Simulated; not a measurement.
# TeCr, a composed functional: a self-consistent calculation at fixed positions

Program: an electronic-structure code (development build), plane waves with its own PAW datasets. The cell is a known structure type with other elements put in, at an estimated volume. It was generated, and needn't be a real material.

## Input

Lengths are in Å, energies in eV and positions fractional. Keys for the starting density, mixing and convergence are left out.

```yaml
crystal:
  lattice:
    - [0.0, 2.835184, 2.835184]
    - [2.835184, 0.0, 2.835184]
    - [2.835184, 2.835184, 0.0]
  atoms:
    - { symbol: Te, position: [0.0, 0.0, 0.0] }
    - { symbol: Cr, position: [0.5, 0.5, 0.5] }
kpoints:
  mp_grid: { grid: [3, 3, 3], shift: [0, 0, 0] }
magnetization:
  spin_polarized: false
scf:
  occupations: { method: fermi_dirac }
hamiltonian:
  pseudopotentials: { kind: paw }
  xc:
    exchange: pbe
    correlation: pbe
    exx: [{ coeff: 0.274, omega: 0.602 }, { coeff: 0.112 }]
basis:
  ecutwfc: 420
```

## Result

The hybrid ran on the mesh above. Its free energy and density were then corrected to a 6×6×6 mesh, by adding the change that a PBE run showed between the two meshes.

- Free energy: -10357.9486 eV per cell, -5178.9743 eV per atom (its zero depends on the PAW datasets)
- Valence electrons: 30
- k-points at the start of the run: 4
- Spin: not polarised

Electrons near each atom are the smooth valence density's integral over a sphere (radii in Å: Te 1.40, Cr 1.40). The spheres may overlap, only waves up to 11 Å⁻¹ are summed, and the values aren't ionic charges.

| Atom | Electrons |
|---|---|
| Te 1 | 14.20 |
| Cr 2 | 12.98 |

Long-wave Fourier components of the smooth valence density, as its integral over the cell times exp(-iG·r), in electrons:

| h k l | d, Å | Re | Im |
|---|---|---|---|
| 0 0 1 | 3.274 | 0.23 | 0.00 |
| 0 1 0 | 3.274 | 0.23 | 0.00 |
| 1 0 0 | 3.274 | 0.23 | 0.00 |
| 1 1 1 | 3.274 | 0.23 | 0.00 |
| 0 1 1 | 2.835 | 17.8 | 0.00 |
| 1 0 1 | 2.835 | 17.8 | 0.00 |
| 1 1 0 | 2.835 | 17.8 | 0.00 |
| 0 1 -1 | 2.005 | 12.7 | 0.00 |
| 1 0 -1 | 2.005 | 12.7 | 0.00 |
| 1 1 2 | 2.005 | 12.7 | 0.00 |
| 1 -1 0 | 2.005 | 12.7 | 0.00 |
| 1 2 1 | 2.005 | 12.7 | 0.00 |
| 2 1 1 | 2.005 | 12.7 | 0.00 |
| 0 1 2 | 1.710 | -0.75 | 0.00 |

A later search on this cell and these settings reached a state 499 meV per atom lower, so the state above isn't the ground state.
